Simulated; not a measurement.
# Li2PbCd, a composed functional: a self-consistent calculation at fixed positions

Program: an electronic-structure code (development build), plane waves with its own PAW datasets. The cell matches entry 1525238 of the Crystallography Open Database, at 1.072 times its volume per atom.

## Input

Lengths are in Å, energies in eV and positions fractional. Keys for the starting density, mixing and convergence are left out.

```yaml
crystal:
  lattice:
    - [0.0, 3.423549, 3.423549]
    - [3.423549, 0.0, 3.423549]
    - [3.423549, 3.423549, 0.0]
  atoms:
    - { symbol: Li, position: [0.25, 0.25, 0.25] }
    - { symbol: Pb, position: [0.0, 0.0, 0.0] }
    - { symbol: Cd, position: [0.75, 0.75, 0.75] }
    - { symbol: Li, position: [0.5, 0.5, 0.5] }
kpoints:
  mp_grid: { grid: [5, 5, 5], shift: [0.0, 0.0, 0.0] }
magnetization:
  spin_polarized: false
scf:
  occupations: { method: tetrahedron }
  lower_state_search: "off"
hamiltonian:
  pseudopotentials: { kind: paw }
  xc: { exchange: b88, correlation: vwn5 }
basis:
  ecutwfc: 420
```

## Result

- Free energy: -20792.4152 eV per cell, -5198.1038 eV per atom (its zero depends on the PAW datasets)
- Valence electrons: 40
- k-points at the start of the run: 10
- Spin: not polarised

Electrons near each atom are the smooth valence density's integral over a sphere (radii in Å: Li 1.40, Pb 1.40, Cd 1.40). The spheres may overlap, only waves up to 11 Å⁻¹ are summed, and the values aren't ionic charges.

| Atom | Electrons |
|---|---|
| Li 1 | 2.55 |
| Pb 2 | 12.23 |
| Cd 3 | 18.83 |
| Li 4 | 2.49 |

Long-wave Fourier components of the smooth valence density, as its integral over the cell times exp(-iG·r), in electrons:

| h k l | d, Å | Re | Im |
|---|---|---|---|
| 0 0 1 | 3.953 | 7.54 | 13.6 |
| 0 1 0 | 3.953 | 7.54 | 13.6 |
| 1 0 0 | 3.953 | 7.54 | 13.6 |
| 1 1 1 | 3.953 | 7.54 | -13.6 |
| 0 1 1 | 3.424 | -6.07 | 0.00 |
| 1 0 1 | 3.424 | -6.07 | 0.00 |
| 1 1 0 | 3.424 | -6.07 | 0.00 |
| 0 1 -1 | 2.421 | 20.3 | 0.00 |
| 1 0 -1 | 2.421 | 20.3 | 0.00 |
| 1 1 2 | 2.421 | 20.3 | 0.00 |
| 1 2 1 | 2.421 | 20.3 | 0.00 |
| 1 -1 0 | 2.421 | 20.3 | 0.00 |
| 2 1 1 | 2.421 | 20.3 | 0.00 |
| 0 1 2 | 2.064 | 2.91 | -8.05 |

This state isn't known to be the ground state.
